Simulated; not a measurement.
# Be6Ni2, r2SCAN0: a self-consistent calculation at fixed positions

Program: an electronic-structure code (development build), plane waves with its own PAW datasets. The cell is a known structure type with other elements put in, then strained and with its atoms displaced. It was generated, and needn't be a real material.

## Input

Lengths are in Å, energies in eV and positions fractional. Keys for the starting density, mixing and convergence are left out.

```yaml
crystal:
  lattice:
    - [4.367928, -0.066051, -0.043972]
    - [-0.066051, 4.245176, 0.040093]
    - [-0.043972, 0.040093, 4.198281]
  atoms:
    - { symbol: Be, position: [0.231576, 0.020253, 0.530369] }
    - { symbol: Be, position: [0.467916, 0.732374, 0.004619] }
    - { symbol: Be, position: [0.75457, 0.97049, 0.47573] }
    - { symbol: Be, position: [0.489889, 0.194265, 0.994207] }
    - { symbol: Be, position: [0.00648, 0.472593, 0.732472] }
    - { symbol: Be, position: [0.051303, 0.461944, 0.222133] }
    - { symbol: Ni, position: [0.026144, 0.038932, 0.98556] }
    - { symbol: Ni, position: [0.51237, 0.491707, 0.481397] }
kpoints:
  mp_grid: { grid: [3, 3, 3], shift: [0, 0, 0] }
magnetization:
  spin_polarized: false
scf:
  occupations: { method: fermi_dirac, width: 0.0194 }
hamiltonian:
  pseudopotentials: { kind: paw }
  xc: r2scan0
basis:
  ecutwfc: 500
```

## Result

The hybrid ran on the mesh above. Its free energy and density were then corrected to a 4×4×4 mesh, by adding the change that an r2SCAN run showed between the two meshes.

- Free energy: -12244.0283 eV per cell, -1530.5035 eV per atom (its zero depends on the PAW datasets)
- Valence electrons: 48
- k-points at the start of the run: 14
- Spin: not polarised

Electrons near each atom are the smooth valence density's integral over a sphere (radii in Å: Be 1.31, Ni 1.38). The spheres may overlap, only waves up to 11 Å⁻¹ are summed, and the values aren't ionic charges.

| Atom | Electrons |
|---|---|
| Be 1 | 2.17 |
| Be 2 | 2.04 |
| Be 3 | 1.98 |
| Be 4 | 2.19 |
| Be 5 | 2.13 |
| Be 6 | 2.21 |
| Ni 7 | 18.21 |
| Ni 8 | 17.98 |

Long-wave Fourier components of the smooth valence density, as its integral over the cell times exp(-iG·r), in electrons:

| h k l | d, Å | Re | Im |
|---|---|---|---|
| 1 0 0 | 4.366 | 0.00 | -2.11 |
| 0 1 0 | 4.243 | -0.15 | -4.96 |
| 0 0 1 | 4.197 | 0.15 | -0.35 |
| 1 -1 0 | 3.090 | 26.6 | -0.15 |
| 1 0 -1 | 3.057 | 25.7 | -6.47 |
| 0 1 1 | 3.012 | 26.1 | 0.20 |
| 1 1 0 | 2.998 | 24.9 | -5.95 |
| 1 0 1 | 2.996 | 26.2 | -0.61 |
| 0 1 -1 | 2.957 | 25.5 | -5.50 |
| 1 -1 -1 | 2.522 | -0.22 | 2.97 |
| 1 -1 1 | 2.456 | -0.27 | 2.22 |
| 1 1 -1 | 2.440 | -1.60 | -4.17 |
| 1 1 1 | 2.438 | -0.48 | -5.01 |
| 2 0 0 | 2.183 | 22.0 | -5.43 |

This state isn't known to be the ground state.
